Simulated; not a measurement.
# LuPd3, RPBE: a self-consistent calculation at fixed positions

Program: an electronic-structure code (development build), plane waves with its own PAW datasets. The cell matches entry 1523562 of the Crystallography Open Database, at 0.966 times its volume per atom.

## Input

Lengths are in Å, energies in eV and positions fractional. Keys for the starting density, mixing and convergence are left out.

```yaml
crystal:
  lattice:
    - [3.9829834, 0.0, 0.0]
    - [0.0, 3.9829834, 0.0]
    - [0.0, 0.0, 3.9829834]
  atoms:
    - { symbol: Lu, position: [0.0, 0.0, 0.0] }
    - { symbol: Pd, position: [0.0, 0.5, 0.5], spin: 1, spin_axis: [0.19578, 0.18067, 0.96386] }
    - { symbol: Pd, position: [0.5, 0.0, 0.5], spin: 1, spin_axis: [0.85542, 0.00484, -0.51791] }
    - { symbol: Pd, position: [0.5, 0.5, 0.0], spin: 1, spin_axis: [-0.81655, -0.17563, 0.54991] }
kpoints:
  mp_grid: { grid: [5, 5, 5], shift: [0.0, 0.0, 0.0] }
magnetization:
  noncollinear: true
  spin_orbit: false
scf:
  occupations: { method: fermi_dirac, width: 0.1325 }
hamiltonian:
  pseudopotentials: { kind: paw }
  xc: rpbe
basis:
  ecutwfc: 420
```

## Result

- Free energy: -35689.6479 eV per cell, -8922.4120 eV per atom (its zero depends on the PAW datasets)
- Energy extrapolated to zero smearing: -35689.5819 eV per cell
- Valence electrons: 79
- k-points at the start of the run: 27
- Spin: spinor wavefunctions, with every site's spin moment under 0.01 μB

Electrons near each atom are the smooth valence density's integral over a sphere (radii in Å: Lu 1.40, Pd 1.40). The spheres may overlap, only waves up to 11 Å⁻¹ are summed, and the values aren't ionic charges.

| Atom | Electrons |
|---|---|
| Lu 1 | 23.14 |
| Pd 2 | 17.47 |
| Pd 3 | 17.47 |
| Pd 4 | 17.47 |

Long-wave Fourier components of the smooth valence density, as its integral over the cell times exp(-iG·r), in electrons:

| h k l | d, Å | Re | Im |
|---|---|---|---|
| 0 0 1 | 3.983 | 5.81 | 0.00 |
| 0 1 0 | 3.983 | 5.81 | 0.00 |
| 1 0 0 | 3.983 | 5.81 | 0.00 |
| 0 1 1 | 2.816 | 5.50 | 0.00 |
| 0 1 -1 | 2.816 | 5.50 | 0.00 |
| 1 0 1 | 2.816 | 5.50 | 0.00 |
| 1 0 -1 | 2.816 | 5.50 | 0.00 |
| 1 1 0 | 2.816 | 5.50 | 0.00 |
| 1 -1 0 | 2.816 | 5.50 | 0.00 |
| 1 1 1 | 2.300 | 41.0 | 0.00 |
| 1 1 -1 | 2.300 | 41.0 | 0.00 |
| 1 -1 1 | 2.300 | 41.0 | 0.00 |
| 1 -1 -1 | 2.300 | 41.0 | 0.00 |
| 0 0 2 | 1.992 | 34.5 | 0.00 |

This state isn't known to be the ground state.
